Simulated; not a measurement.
# Mg6Sb4, r2SCAN: a self-consistent calculation at fixed positions

Program: an electronic-structure code (development build), plane waves with its own PAW datasets. The cell is a known structure type with other elements put in, at an estimated volume, with no exact symmetry. It was generated, and needn't be a real material.

## Input

Lengths are in Å, energies in eV and positions fractional. Keys for the starting density, mixing and convergence are left out.

```yaml
crystal:
  lattice:
    - [6.69001998, 3.83572269, -0.02384068]
    - [-2.26664245, 3.89917815, 0.00104993]
    - [-0.01967627, -0.00944328, 7.07494031]
  atoms:
    - { symbol: Mg, position: [0.162663, 0.464554, 0.627694] }
    - { symbol: Mg, position: [0.664886, 0.003587, 0.631443] }
    - { symbol: Mg, position: [0.332173, 0.987232, 0.351992] }
    - { symbol: Mg, position: [0.836571, 0.520317, 0.367079] }
    - { symbol: Sb, position: [0.183469, 0.486433, 0.236956] }
    - { symbol: Sb, position: [0.656444, 0.975259, 0.236085] }
    - { symbol: Sb, position: [0.343323, 0.996365, 0.764622] }
    - { symbol: Sb, position: [0.840501, 0.489696, 0.769835] }
    - { symbol: Mg, position: [0.00149, 0.000852, 0.994327] }
    - { symbol: Mg, position: [0.496361, 0.488466, 0.987219] }
kpoints:
  mp_grid: { grid: [3, 4, 3], shift: [0.0, 0.0, 0.5] }
magnetization:
  spin_polarized: false
scf:
  occupations: { method: fermi_dirac, width: 0.1272 }
  lower_state_search: "off"
hamiltonian:
  pseudopotentials: { kind: paw }
  xc: r2scan
basis:
  ecutwfc: 500
```

## Result

- Free energy: -37559.3013 eV per cell, -3755.9301 eV per atom (its zero depends on the PAW datasets)
- Energy extrapolated to zero smearing: -37559.2993 eV per cell
- Valence electrons: 120
- k-points at the start of the run: 19
- Spin: not polarised

Electrons near each atom are the smooth valence density's integral over a sphere (radii in Å: Mg 1.40, Sb 1.40). The spheres may overlap, only waves up to 11 Å⁻¹ are summed, and the values aren't ionic charges.

| Atom | Electrons |
|---|---|
| Mg 1 | 9.01 |
| Mg 2 | 9.02 |
| Mg 3 | 9.10 |
| Mg 4 | 8.96 |
| Sb 5 | 13.40 |
| Sb 6 | 13.38 |
| Sb 7 | 13.38 |
| Sb 8 | 13.37 |
| Mg 9 | 8.68 |
| Mg 10 | 8.73 |

Long-wave Fourier components of the smooth valence density, as its integral over the cell times exp(-iG·r), in electrons:

| h k l | d, Å | Re | Im |
|---|---|---|---|
| 1 0 0 | 7.711 | -1.94 | -1.36 |
| 0 0 1 | 7.075 | -0.79 | 0.17 |
| 1 0 -1 | 5.229 | 1.22 | -1.70 |
| 1 0 1 | 5.197 | -2.32 | 1.04 |
| 0 1 0 | 4.510 | 0.19 | -0.62 |
| 1 -1 0 | 3.903 | -19.4 | 2.50 |
| 1 1 0 | 3.883 | -25.5 | -1.34 |
| 2 0 0 | 3.856 | -19.5 | 1.82 |
| 0 1 1 | 3.804 | 4.13 | -0.74 |
| 0 1 -1 | 3.802 | -3.57 | 0.10 |
| 0 0 2 | 3.537 | -28.8 | 2.40 |
| 1 -1 -1 | 3.423 | 7.05 | 0.77 |
| 1 -1 1 | 3.413 | 36.4 | -3.79 |
| 1 1 -1 | 3.408 | 9.33 | -1.90 |

This state isn't known to be the ground state.
